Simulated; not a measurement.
# LuNaS2, PBE0 with spin-orbit coupling: a self-consistent calculation at fixed positions

Program: an electronic-structure code (development build), plane waves with its own PAW datasets. The cell is a known structure type with other elements put in, then strained and with its atoms displaced. It was generated, and needn't be a real material.

## Input

Lengths are in Å, energies in eV and positions fractional. Keys for the starting density, mixing and convergence are left out.

```yaml
crystal:
  lattice:
    - [3.734051, 0.023014, 0.037383]
    - [-1.847095, 3.155721, 0.026032]
    - [-1.791369, 1.139573, 6.745282]
  atoms:
    - { symbol: Lu, position: [0.426176, 0.393288, 0.529089] }
    - { symbol: Na, position: [0.054301, 0.060942, 0.010244] }
    - { symbol: S, position: [0.278957, 0.73489, 0.717658] }
    - { symbol: S, position: [0.717671, 0.219347, 0.282682] }
kpoints:
  mp_grid: { grid: [3, 4, 2], shift: [0, 0, 0] }
magnetization:
  noncollinear: true
  spin_orbit: true
scf:
  occupations: { method: fermi_dirac }
hamiltonian:
  pseudopotentials: { kind: paw_fr }
  xc: pbe0
basis:
  ecutwfc: 420
```

## Result

The hybrid ran on the mesh above. Its free energy and density were then corrected to a 6×6×3 mesh, by adding the change that a PBE run showed between the two meshes.

- Free energy: -18030.0040 eV per cell, -4507.5010 eV per atom (its zero depends on the PAW datasets)
- Valence electrons: 46
- k-points at the start of the run: 14
- Spin: spinor wavefunctions, with every site's spin moment under 0.01 μB

Electrons near each atom are the smooth valence density's integral over a sphere (radii in Å: Lu 1.40, Na 1.40, S 1.32). The spheres may overlap, only waves up to 11 Å⁻¹ are summed, and the values aren't ionic charges.

| Atom | Electrons |
|---|---|
| Lu 1 | 23.21 |
| Na 2 | 8.32 |
| S 3 | 5.72 |
| S 4 | 5.46 |

Long-wave Fourier components of the smooth valence density, as its integral over the cell times exp(-iG·r), in electrons:

| h k l | d, Å | Re | Im |
|---|---|---|---|
| 0 0 1 | 6.746 | -16.3 | 3.51 |
| 0 0 2 | 3.373 | 18.0 | -7.45 |
| 1 0 0 | 3.208 | -10.7 | -10.4 |
| 1 -1 -1 | 3.159 | -8.88 | 0.89 |
| 0 1 0 | 3.115 | -7.17 | -13.4 |
| 1 -1 0 | 3.053 | 18.2 | -2.55 |
| 1 0 -1 | 3.052 | 15.2 | 8.62 |
| 0 1 1 | 3.046 | 15.9 | 4.45 |
| 1 0 1 | 2.764 | 26.4 | 2.03 |
| 1 -1 -2 | 2.700 | 25.8 | 3.12 |
| 0 1 -1 | 2.651 | 20.5 | 10.5 |
| 0 1 2 | 2.529 | -7.96 | -7.52 |
| 1 -1 1 | 2.514 | -7.76 | 5.62 |
| 1 0 -2 | 2.488 | -2.20 | -12.5 |

This state isn't known to be the ground state.
